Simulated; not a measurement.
# Ba2YbReO6, PBE: a self-consistent calculation at fixed positions

Program: an electronic-structure code (development build), plane waves with its own PAW datasets. The cell is disordered. It was generated, and needn't be a real material.

## Input

Lengths are in Å, energies in eV and positions fractional. Keys for the starting density, mixing and convergence are left out.

```yaml
crystal:
  lattice:
    - [5.298915, -0.592734, -0.07803]
    - [-0.818372, 5.393163, 0.0141]
    - [0.005903, -1.272272, 5.902482]
  atoms:
    - { symbol: Ba, position: [0.02136, 0.23998, 0.741588] }
    - { symbol: Ba, position: [0.401132, 0.660905, 0.38548] }
    - { symbol: Yb, position: [0.000973, 0.912539, 0.143648] }
    - { symbol: Re, position: [0.601374, 0.199412, 0.113478] }
    - { symbol: O, position: [0.944731, 0.331171, 0.35001] }
    - { symbol: O, position: [0.530942, 0.344458, 0.763051] }
    - { symbol: O, position: [0.351472, 0.696869, 0.821472] }
    - { symbol: O, position: [0.682966, 0.374883, 0.514165] }
    - { symbol: O, position: [0.379938, 0.175349, 0.432811] }
    - { symbol: O, position: [0.891799, 0.766667, 0.494224] }
kpoints:
  mp_grid: { grid: [4, 4, 3], shift: [0.5, 0.0, 0.0] }
magnetization:
  spin_polarized: false
scf:
  occupations: { method: fermi_dirac }
  lower_state_search: "off"
hamiltonian:
  pseudopotentials: { kind: paw }
  xc: pbe
basis:
  ecutwfc: 420
```

## Result

- Free energy: -39955.4549 eV per cell, -3995.5455 eV per atom (its zero depends on the PAW datasets)
- Energy extrapolated to zero smearing: -39955.2593 eV per cell
- Valence electrons: 95
- k-points at the start of the run: 24
- Spin: not polarised

Electrons near each atom are the smooth valence density's integral over a sphere (radii in Å: Ba 1.40, Yb 1.40, Re 1.40, O 0.95). The spheres may overlap, only waves up to 11 Å⁻¹ are summed, and the values aren't ionic charges.

| Atom | Electrons |
|---|---|
| Ba 1 | 7.48 |
| Ba 2 | 7.47 |
| Yb 3 | 22.02 |
| Re 4 | 13.28 |
| O 5 | 5.56 |
| O 6 | 5.42 |
| O 7 | 5.40 |
| O 8 | 5.44 |
| O 9 | 5.53 |
| O 10 | 5.51 |

Long-wave Fourier components of the smooth valence density, as the integral over the cell of the density times exp(-iG·r), in electrons:

| h k l | d, Å | Re | Im |
|---|---|---|---|
| 0 0 1 | 5.902 | 0.15 | -18.2 |
| 0 1 0 | 5.151 | 9.92 | -8.62 |
| 1 0 0 | 5.145 | 6.70 | 5.25 |
| 0 1 -1 | 4.362 | 11.8 | 18.6 |
| 1 -1 0 | 4.239 | 6.92 | -15.6 |
| 1 0 -1 | 3.970 | -0.22 | 11.4 |
| 1 0 1 | 3.793 | 9.72 | -12.4 |
| 1 -1 1 | 3.688 | -9.42 | -6.51 |
| 0 1 1 | 3.530 | 18.1 | -12.9 |
| 1 -1 -1 | 3.241 | 11.8 | 3.04 |
| 1 1 0 | 3.240 | 25.1 | 12.9 |
| 1 1 -1 | 3.055 | 3.29 | 16.6 |
| 0 0 2 | 2.951 | -2.49 | -9.73 |
| 0 1 -2 | 2.831 | -1.18 | 20.3 |

This state isn't known to be the ground state.
